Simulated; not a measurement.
# Fe4C4O12, PBE +U: a self-consistent calculation at fixed positions

Program: an electronic-structure code (development build), plane waves with its own PAW datasets. The cell matches entry 9016640 of the Crystallography Open Database, at 1.026 times its volume per atom.

## Input

Lengths are in Å, energies in eV and positions fractional. Keys for the starting density, mixing and convergence are left out.

```yaml
crystal:
  lattice:
    - [2.35824559, 1.36152876, 5.1475216]
    - [-2.35824559, 1.36152876, 5.1475216]
    - [0.0, -5.4461352, 10.29504319]
  atoms:
    - { symbol: Fe, position: [0.0, 0.0, 0.0], spin: 4.0 }
    - { symbol: Fe, position: [0.0, 0.0, 0.5], spin: 4.0 }
    - { symbol: Fe, position: [0.5, 0.5, 0.25], spin: -4.0 }
    - { symbol: Fe, position: [0.5, 0.5, 0.75], spin: -4.0 }
    - { symbol: C, position: [0.25, 0.25, 0.125], spin: 0.0 }
    - { symbol: C, position: [0.25, 0.25, 0.625], spin: 0.0 }
    - { symbol: C, position: [0.75, 0.75, 0.375], spin: 0.0 }
    - { symbol: C, position: [0.75, 0.75, 0.875], spin: 0.0 }
    - { symbol: O, position: [0.5241, 0.9759, 0.125], spin: 0.0 }
    - { symbol: O, position: [0.5241, 0.9759, 0.625], spin: 0.0 }
    - { symbol: O, position: [0.25, 0.5241, 0.48795], spin: 0.0 }
    - { symbol: O, position: [0.25, 0.5241, 0.98795], spin: 0.0 }
    - { symbol: O, position: [0.9759, 0.25, 0.26205], spin: 0.0 }
    - { symbol: O, position: [0.9759, 0.25, 0.76205], spin: 0.0 }
    - { symbol: O, position: [0.4759, 0.0241, 0.375], spin: 0.0 }
    - { symbol: O, position: [0.4759, 0.0241, 0.875], spin: 0.0 }
    - { symbol: O, position: [0.75, 0.4759, 0.01205], spin: 0.0 }
    - { symbol: O, position: [0.75, 0.4759, 0.51205], spin: 0.0 }
    - { symbol: O, position: [0.0241, 0.75, 0.23795], spin: 0.0 }
    - { symbol: O, position: [0.0241, 0.75, 0.73795], spin: 0.0 }
kpoints:
  mp_grid: { grid: [5, 5, 3], shift: [0.5, 0.5, 0.5] }
magnetization:
  spin_polarized: true
scf:
  occupations: { method: fermi_dirac }
hamiltonian:
  pseudopotentials: { kind: paw }
  xc: pbe
  hubbard:
    projectors: all-electron-ortho-atomic
    sites: [{ species: Fe, l: d, u_eff: 6.96 }]
basis:
  ecutwfc: 420
```

## Result

- Free energy: -25724.9656 eV per cell, -1286.2483 eV per atom (its zero depends on the PAW datasets)
- Energy extrapolated to zero smearing: -25724.9656 eV per cell
- Valence electrons: 152
- k-points at the start of the run: 38
- Spin: collinear
- Total spin moment of the cell: about 0.0 μB

Electrons near each atom are the smooth valence density's integral over a sphere (radii in Å: Fe 1.40, C 1.06, O 0.95). The spheres may overlap, only waves up to 11 Å⁻¹ are summed, and the values aren't ionic charges. The spin moments are the program's own, from other spheres that don't overlap.

| Atom | Electrons | Spin moment, μB |
|---|---|---|
| Fe 1 | 15.19 | 3.53 |
| Fe 2 | 15.19 | 3.53 |
| Fe 3 | 15.19 | -3.53 |
| Fe 4 | 15.19 | -3.53 |
| C 5 | 5.89 | 0.00 |
| C 6 | 5.89 | 0.00 |
| C 7 | 5.89 | 0.00 |
| C 8 | 5.89 | 0.00 |
| O 9 | 5.98 | 0.00 |
| O 10 | 5.98 | 0.00 |
| O 11 | 5.98 | 0.00 |
| O 12 | 5.98 | 0.00 |
| O 13 | 5.98 | 0.00 |
| O 14 | 5.98 | 0.00 |
| O 15 | 5.98 | 0.00 |
| O 16 | 5.98 | 0.00 |
| O 17 | 5.98 | 0.00 |
| O 18 | 5.98 | 0.00 |
| O 19 | 5.98 | 0.00 |
| O 20 | 5.98 | 0.00 |

Long-wave Fourier components of the smooth valence density, as its integral over the cell times exp(-iG·r), in electrons:

| h k l | d, Å | Re | Im |
|---|---|---|---|
| 1 0 0 | 3.949 | 0.05 | 0.00 |
| 0 1 0 | 3.949 | -0.05 | 0.00 |
| 1 0 2 | 3.611 | 26.0 | 0.00 |
| 0 1 2 | 3.611 | 26.0 | 0.00 |
| 1 1 0 | 3.611 | 25.8 | 0.00 |
| 1 1 4 | 2.806 | 62.8 | 0.00 |
| 2 1 2 | 2.806 | 62.7 | 0.00 |
| 1 2 2 | 2.806 | 62.7 | 0.00 |
| 2 2 4 | 2.574 | -13.3 | 0.00 |
| 2 1 4 | 2.463 | 0.35 | 0.00 |
| 1 2 4 | 2.463 | -0.35 | 0.00 |
| 1 -1 0 | 2.358 | 25.9 | 0.00 |
| 0 1 -2 | 2.358 | 25.7 | 0.00 |
| 1 0 -2 | 2.358 | 25.7 | 0.00 |

This state isn't known to be the ground state.
